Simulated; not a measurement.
# Ge4Rh4Ce4, a composed functional: a self-consistent calculation at fixed positions

Program: an electronic-structure code (development build), plane waves with its own PAW datasets. The cell is a known structure type with other elements put in, at an estimated volume. It was generated, and needn't be a real material.

## Input

Lengths are in Å, energies in eV and positions fractional. Keys for the starting density, mixing and convergence are left out.

```yaml
crystal:
  lattice:
    - [7.06400208, 0.0, 0.0]
    - [0.0, 4.42129314, 0.0]
    - [0.0, 0.0, 7.85786289]
  atoms:
    - { symbol: Ge, position: [0.788, 0.25, 0.607] }
    - { symbol: Ge, position: [0.712, 0.75, 0.107] }
    - { symbol: Ge, position: [0.288, 0.25, 0.893] }
    - { symbol: Ge, position: [0.212, 0.75, 0.393] }
    - { symbol: Rh, position: [0.155, 0.25, 0.561] }
    - { symbol: Rh, position: [0.345, 0.75, 0.061] }
    - { symbol: Rh, position: [0.655, 0.25, 0.939] }
    - { symbol: Rh, position: [0.845, 0.75, 0.439] }
    - { symbol: Ce, position: [0.506, 0.25, 0.301] }
    - { symbol: Ce, position: [0.994, 0.75, 0.801] }
    - { symbol: Ce, position: [0.006, 0.25, 0.199] }
    - { symbol: Ce, position: [0.494, 0.75, 0.699] }
kpoints:
  mp_grid: { grid: [3, 4, 3], shift: [0.5, 0.0, 0.5] }
magnetization:
  spin_polarized: false
scf:
  occupations: { method: fermi_dirac }
  lower_state_search: "off"
hamiltonian:
  pseudopotentials: { kind: paw }
  xc: { exchange: rpbe, correlation: pbe }
basis:
  ecutwfc: 420
```

## Result

- Free energy: -69196.1899 eV per cell, -5766.3492 eV per atom (its zero depends on the PAW datasets)
- Energy extrapolated to zero smearing: -69195.8311 eV per cell
- Valence electrons: 172
- k-points at the start of the run: 12
- Spin: not polarised

Electrons near each atom are the smooth valence density's integral over a sphere (radii in Å: Ge 1.40, Rh 1.40, Ce 1.40). The spheres may overlap, only waves up to 11 Å⁻¹ are summed, and the values aren't ionic charges.

| Atom | Electrons |
|---|---|
| Ge 1 | 13.09 |
| Ge 2 | 13.09 |
| Ge 3 | 13.09 |
| Ge 4 | 13.09 |
| Rh 5 | 16.24 |
| Rh 6 | 16.24 |
| Rh 7 | 16.24 |
| Rh 8 | 16.24 |
| Ce 9 | 9.39 |
| Ce 10 | 9.39 |
| Ce 11 | 9.39 |
| Ce 12 | 9.39 |

Long-wave Fourier components of the smooth valence density, as its integral over the cell times exp(-iG·r), in electrons:

| h k l | d, Å | Re | Im |
|---|---|---|---|
| 1 0 1 | 5.253 | -28.5 | 0.00 |
| 1 0 -1 | 5.253 | -28.5 | 0.00 |
| 0 0 2 | 3.929 | 25.8 | 0.00 |
| 0 1 1 | 3.853 | 21.9 | 0.00 |
| 0 1 -1 | 3.853 | -21.9 | 0.00 |
| 2 0 0 | 3.532 | -32.1 | 0.00 |
| 1 0 2 | 3.434 | 11.7 | 0.00 |
| 1 0 -2 | 3.434 | -11.7 | 0.00 |
| 1 1 1 | 3.383 | 4.50 | 0.00 |
| 1 1 -1 | 3.383 | 4.50 | 0.00 |
| 1 -1 1 | 3.383 | -4.50 | 0.00 |
| 1 -1 -1 | 3.383 | -4.50 | 0.00 |
| 2 0 1 | 3.221 | 2.74 | 0.00 |
| 2 0 -1 | 3.221 | -2.74 | 0.00 |

This state isn't known to be the ground state.
